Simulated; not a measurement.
# Y2Tl6, a composed functional: a self-consistent calculation at fixed positions

Program: an electronic-structure code (development build), plane waves with its own PAW datasets. The cell is a slab in vacuum. It was generated, and needn't be a real material.

## Input

Lengths are in Å, energies in eV and positions fractional. Keys for the starting density, mixing and convergence are left out.

```yaml
crystal:
  lattice:
    - [4.800313, 0.0, 0.0]
    - [0.00435, 4.772786, 0.0]
    - [0.0, 0.0, 24.54346829]
  atoms:
    - { symbol: "Y", position: [0.972058, 0.992328, 0.35785815] }
    - { symbol: "Y", position: [0.061365, 0.00212, 0.53914208] }
    - { symbol: Tl, position: [0.485142, 0.412099, 0.34632432] }
    - { symbol: Tl, position: [0.58055, 0.501489, 0.53999317] }
    - { symbol: Tl, position: [0.034191, 0.446984, 0.43948718] }
    - { symbol: Tl, position: [0.026027, 0.493501, 0.63445758] }
    - { symbol: Tl, position: [0.478269, 0.926799, 0.43547229] }
    - { symbol: Tl, position: [0.597187, 0.99024, 0.65367568] }
kpoints:
  mp_grid: { grid: [4, 4, 1], shift: [0.0, 0.0, 0.0] }
magnetization:
  spin_polarized: false
scf:
  occupations: { method: fermi_dirac }
  lower_state_search: "off"
hamiltonian:
  pseudopotentials: { kind: paw }
  xc: { exchange: rpw86, correlation: pbe }
efield:
  axis: 3
  dipole_correction: true
basis:
  ecutwfc: 420
```

## Result

- Free energy: -76934.3079 eV per cell, -9616.7885 eV per atom (its zero depends on the PAW datasets)
- Energy extrapolated to zero smearing: -76934.1908 eV per cell
- Valence electrons: 100
- k-points at the start of the run: 10
- Spin: not polarised

Electrons near each atom are the smooth valence density's integral over a sphere (radii in Å: Y 1.40, Tl 1.40). The spheres may overlap, only waves up to 11 Å⁻¹ are summed, and the values aren't ionic charges.

| Atom | Electrons |
|---|---|
| Y 1 | 8.86 |
| Y 2 | 8.78 |
| Tl 3 | 11.33 |
| Tl 4 | 11.33 |
| Tl 5 | 11.39 |
| Tl 6 | 11.26 |
| Tl 7 | 11.39 |
| Tl 8 | 11.21 |

Long-wave Fourier components of the smooth valence density, as its integral over the cell times exp(-iG·r), in electrons:

| h k l | d, Å | Re | Im |
|---|---|---|---|
| 0 0 1 | 24.544 | -76.7 | -2.83 |
| 0 0 2 | 12.272 | 25.2 | 4.50 |
| 0 0 3 | 8.181 | 16.4 | -4.86 |
| 0 0 4 | 6.136 | -24.4 | 4.25 |
| 0 0 5 | 4.909 | 6.33 | -2.61 |
| 1 0 0 | 4.800 | -2.23 | 2.89 |
| 0 1 0 | 4.773 | -3.40 | -3.53 |
| 1 0 1 | 4.711 | -4.49 | 1.65 |
| 1 0 -1 | 4.711 | 5.28 | -3.85 |
| 0 1 1 | 4.685 | -0.19 | 2.76 |
| 0 1 -1 | 4.685 | 7.10 | 0.50 |
| 1 0 2 | 4.471 | 8.88 | -5.88 |
| 1 0 -2 | 4.471 | -3.81 | 1.00 |
| 0 1 2 | 4.448 | 0.33 | 3.45 |

This state isn't known to be the ground state.
